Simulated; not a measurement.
# SmN, PBE: a self-consistent calculation at fixed positions

Program: an electronic-structure code (development build), plane waves with its own PAW datasets. The cell is a known structure type with other elements put in, then strained and with its atoms displaced. It was generated, and needn't be a real material.

## Input

Lengths are in Å, energies in eV and positions fractional. Keys for the starting density, mixing and convergence are left out.

```yaml
crystal:
  lattice:
    - [0.009291, 2.542657, 2.557908]
    - [2.567528, -0.006344, 2.573543]
    - [2.553261, 2.544025, 0.007923]
  atoms:
    - { symbol: Sm, position: [0.506177, 0.506446, 0.505613] }
    - { symbol: "N", position: [0.991856, 0.983125, 0.004734] }
kpoints:
  mp_grid: { grid: [6, 6, 6], shift: [0.5, 0.5, 0.0] }
magnetization:
  spin_polarized: false
scf:
  occupations: { method: fermi_dirac }
  lower_state_search: "off"
hamiltonian:
  pseudopotentials: { kind: paw }
  xc: pbe
basis:
  ecutwfc: 420
```

## Result

- Free energy: -8626.8293 eV per cell, -4313.4146 eV per atom (its zero depends on the PAW datasets)
- Energy extrapolated to zero smearing: -8626.4741 eV per cell
- Valence electrons: 21
- k-points at the start of the run: 108
- Spin: not polarised

Electrons near each atom are the smooth valence density's integral over a sphere (radii in Å: Sm 1.40, N 1.02). The spheres may overlap, only waves up to 11 Å⁻¹ are summed, and the values aren't ionic charges.

| Atom | Electrons |
|---|---|
| Sm 1 | 13.72 |
| N 2 | 4.71 |

Long-wave Fourier components of the smooth valence density, as the integral over the cell of the density times exp(-iG·r), in electrons:

| h k l | d, Å | Re | Im |
|---|---|---|---|
| 0 1 0 | 2.964 | -5.11 | 0.72 |
| 1 1 1 | 2.954 | -5.06 | 1.42 |
| 0 0 1 | 2.942 | -5.06 | 0.20 |
| 1 0 0 | 2.940 | -5.06 | 0.51 |
| 1 1 0 | 2.562 | 10.2 | -0.09 |
| 0 1 1 | 2.556 | 10.2 | -0.31 |
| 1 0 1 | 2.546 | 10.2 | -0.46 |
| 1 2 1 | 1.818 | 5.71 | -0.26 |
| 0 1 -1 | 1.809 | 5.73 | 0.20 |
| 1 -1 0 | 1.806 | 5.72 | -0.08 |
| 2 1 1 | 1.803 | 5.63 | -0.34 |
| 1 1 2 | 1.802 | 5.64 | -0.45 |
| 1 0 -1 | 1.801 | 5.68 | 0.12 |
| 1 2 0 | 1.549 | -1.80 | 0.62 |

This state isn't known to be the ground state. Spin polarisation was switched off, and a magnetic state may lie much lower.
